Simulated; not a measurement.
# In3Pr3Au3, r2SCAN: a self-consistent calculation at fixed positions

Program: an electronic-structure code (development build), plane waves with its own PAW datasets. The cell is a known structure type with other elements put in, at an estimated volume. It was generated, and needn't be a real material.

## Input

Lengths are in Å, energies in eV and positions fractional. Keys for the starting density, mixing and convergence are left out.

```yaml
crystal:
  lattice:
    - [3.92358705, 6.7958508, 0.0]
    - [-3.92358705, 6.7958508, 0.0]
    - [0.0, 0.0, 4.03122917]
  atoms:
    - { symbol: In, position: [0.245, 0.755, 0.0] }
    - { symbol: In, position: [0.755, 0.0, 0.0] }
    - { symbol: In, position: [0.0, 0.245, 0.0] }
    - { symbol: Pr, position: [0.585, 0.415, 0.5], spin: 2.0 }
    - { symbol: Pr, position: [0.415, 0.0, 0.5], spin: 2.0 }
    - { symbol: Pr, position: [0.0, 0.585, 0.5], spin: 2.0 }
    - { symbol: Au, position: [0.0, 0.0, 0.5] }
    - { symbol: Au, position: [0.3333, 0.3334, 0.0] }
    - { symbol: Au, position: [0.6667, 0.6666, 0.0] }
kpoints:
  mp_grid: { grid: [3, 3, 5], shift: [0.0, 0.0, 0.0] }
magnetization:
  spin_polarized: true
scf:
  occupations: { method: fermi_dirac }
hamiltonian:
  pseudopotentials: { kind: paw }
  xc: r2scan
basis:
  ecutwfc: 500
```

## Result

- Free energy: -77179.7221 eV per cell, -8575.5247 eV per atom (its zero depends on the PAW datasets)
- Energy extrapolated to zero smearing: -77179.5984 eV per cell
- Valence electrons: 135
- k-points at the start of the run: 23 (the crystal's symmetry wasn't imposed)
- Spin: collinear
- Total spin moment of the cell: about 7.0 μB

Electrons near each atom are the smooth valence density's integral over a sphere (radii in Å: In 1.40, Pr 1.40, Au 1.40). The spheres may overlap, only waves up to 11 Å⁻¹ are summed, and the values aren't ionic charges. The spin moments are the program's own, from other spheres that don't overlap.

| Atom | Electrons | Spin moment, μB |
|---|---|---|
| In 1 | 11.56 | -0.01 |
| In 2 | 11.56 | -0.01 |
| In 3 | 11.56 | -0.01 |
| Pr 4 | 10.44 | 2.23 |
| Pr 5 | 10.44 | 2.23 |
| Pr 6 | 10.44 | 2.23 |
| Au 7 | 18.04 | 0.00 |
| Au 8 | 17.97 | -0.01 |
| Au 9 | 17.97 | -0.01 |

Long-wave Fourier components of the smooth valence density, as its integral over the cell times exp(-iG·r), in electrons:

| h k l | d, Å | Re | Im |
|---|---|---|---|
| 0 1 0 | 6.796 | 4.45 | 0.00 |
| 1 0 0 | 6.796 | 4.47 | 0.00 |
| 1 1 0 | 6.796 | 4.47 | 0.00 |
| 0 0 1 | 4.031 | 19.1 | 0.00 |
| 1 -1 0 | 3.924 | 24.5 | 3.41 |
| 1 2 0 | 3.924 | 24.5 | 3.41 |
| 2 1 0 | 3.924 | 24.5 | -3.41 |
| 0 1 1 | 3.467 | -12.5 | 0.00 |
| 0 1 -1 | 3.467 | -12.5 | 0.00 |
| 1 0 1 | 3.467 | -12.5 | 0.00 |
| 1 0 -1 | 3.467 | -12.5 | 0.00 |
| 1 1 1 | 3.467 | -12.5 | 0.00 |
| 1 1 -1 | 3.467 | -12.5 | 0.00 |
| 0 2 0 | 3.398 | 4.53 | 0.00 |

This state isn't known to be the ground state. An open f shell has many self-consistent states, and a run often ends in a higher one.
